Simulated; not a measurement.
# TlPd3, a composed functional: a self-consistent calculation at fixed positions

Program: an electronic-structure code (development build), plane waves with its own PAW datasets. The cell is a slab in vacuum. It was generated, and needn't be a real material.

## Input

Lengths are in Å, energies in eV and positions fractional. Keys for the starting density, mixing and convergence are left out.

```yaml
crystal:
  lattice:
    - [4.707167, 0.0, 0.0]
    - [-1.172409, 4.490824, 0.0]
    - [0.0, 0.0, 13.391825]
  atoms:
    - { symbol: Tl, position: [0.330396, 0.590118, 0.168427] }
    - { symbol: Pd, position: [0.910448, 0.646409, 0.055974] }
    - { symbol: Pd, position: [0.338015, 0.147949, 0.057032] }
    - { symbol: Pd, position: [0.883104, 0.097143, 0.162624] }
kpoints:
  mp_grid: { grid: [4, 4, 1], shift: [0.5, 0.5, 0.0] }
magnetization:
  spin_polarized: false
scf:
  occupations: { method: methfessel_paxton, width: 0.0137 }
  lower_state_search: "off"
hamiltonian:
  pseudopotentials: { kind: paw }
  xc:
    exchange: { pbe: { weight: 1.0, kappa: 0.53, mu: 0.2692 } }
    correlation: lyp
basis:
  ecutwfc: 420
```

## Result

- Free energy: -32475.6354 eV per cell, -8118.9088 eV per atom (its zero depends on the PAW datasets)
- Energy extrapolated to zero smearing: -32475.6351 eV per cell
- Valence electrons: 67
- k-points at the start of the run: 8
- Spin: not polarised

Electrons near each atom are the smooth valence density's integral over a sphere (radii in Å: Tl 1.40, Pd 1.40). The spheres may overlap, only waves up to 11 Å⁻¹ are summed, and the values aren't ionic charges.

| Atom | Electrons |
|---|---|
| Tl 1 | 11.40 |
| Pd 2 | 17.21 |
| Pd 3 | 17.22 |
| Pd 4 | 17.21 |

Long-wave Fourier components of the smooth valence density, as its integral over the cell times exp(-iG·r), in electrons:

| h k l | d, Å | Re | Im |
|---|---|---|---|
| 0 0 1 | 13.392 | 48.3 | -38.1 |
| 0 0 2 | 6.696 | 11.5 | -45.5 |
| 1 0 0 | 4.554 | 11.1 | -3.17 |
| 0 1 0 | 4.491 | 3.92 | -3.41 |
| 0 0 3 | 4.464 | -10.0 | -26.5 |
| 1 0 1 | 4.312 | 7.29 | -9.99 |
| 1 0 -1 | 4.312 | 8.25 | 3.57 |
| 0 1 1 | 4.258 | -0.60 | -5.23 |
| 0 1 -1 | 4.258 | 5.03 | 1.35 |
| 1 0 2 | 3.766 | -0.21 | -11.6 |
| 1 0 -2 | 3.766 | 2.11 | 4.74 |
| 0 1 2 | 3.730 | -4.68 | -2.58 |
| 0 1 -2 | 3.730 | 1.72 | 4.95 |
| 1 -1 0 | 3.699 | 6.27 | -4.41 |

This state isn't known to be the ground state.
